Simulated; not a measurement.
# NbH, PBE: a self-consistent calculation at fixed positions

Program: an electronic-structure code (development build), plane waves with its own PAW datasets. The cell is a known structure type with other elements put in, then strained and with its atoms displaced. It was generated, and needn't be a real material.

## Input

Lengths are in Å, energies in eV and positions fractional. Keys for the starting density, mixing and convergence are left out.

```yaml
crystal:
  lattice:
    - [0.006467, 2.096098, 2.157194]
    - [2.154716, -0.003266, 2.166927]
    - [2.132928, 2.084043, 0.018522]
  atoms:
    - { symbol: Nb, position: [0.93247, 0.000456, 0.06403] }
    - { symbol: H, position: [0.656485, 0.58985, 0.384385] }
kpoints:
  mp_grid: { grid: [7, 7, 7], shift: [0.5, 0.5, 0.5] }
magnetization:
  spin_polarized: false
scf:
  occupations: { method: fermi_dirac }
  lower_state_search: "off"
hamiltonian:
  pseudopotentials: { kind: paw }
  xc: pbe
basis:
  ecutwfc: 420
```

## Result

- Free energy: -4567.0088 eV per cell, -2283.5044 eV per atom (its zero depends on the PAW datasets)
- Energy extrapolated to zero smearing: -4566.9838 eV per cell
- Valence electrons: 14
- k-points at the start of the run: 172
- Spin: not polarised

Electrons near each atom are the smooth valence density's integral over a sphere (radii in Å: Nb 1.40, H 0.66). The spheres may overlap, only waves up to 11 Å⁻¹ are summed, and the values aren't ionic charges.

| Atom | Electrons |
|---|---|
| Nb 1 | 11.78 |
| H 2 | 0.87 |

Long-wave Fourier components of the smooth valence density, as its integral over the cell times exp(-iG·r), in electrons:

| h k l | d, Å | Re | Im |
|---|---|---|---|
| 0 1 0 | 2.470 | 4.82 | 0.32 |
| 1 1 1 | 2.465 | 4.90 | 0.55 |
| 1 0 0 | 2.456 | 4.49 | 2.69 |
| 0 0 1 | 2.437 | 4.36 | -2.44 |
| 1 1 0 | 2.153 | 3.78 | 1.17 |
| 0 1 1 | 2.140 | 4.33 | -1.56 |
| 1 0 1 | 2.092 | 4.48 | -0.04 |
| 1 2 1 | 1.528 | 1.95 | -0.29 |
| 1 0 -1 | 1.508 | 1.21 | 1.07 |
| 2 1 1 | 1.503 | 1.59 | 0.50 |
| 1 -1 0 | 1.501 | 2.01 | 0.67 |
| 0 1 -1 | 1.497 | 1.75 | 0.41 |
| 1 1 2 | 1.490 | 2.02 | -0.73 |
| 2 2 1 | 1.299 | 1.04 | 0.51 |

This state isn't known to be the ground state.
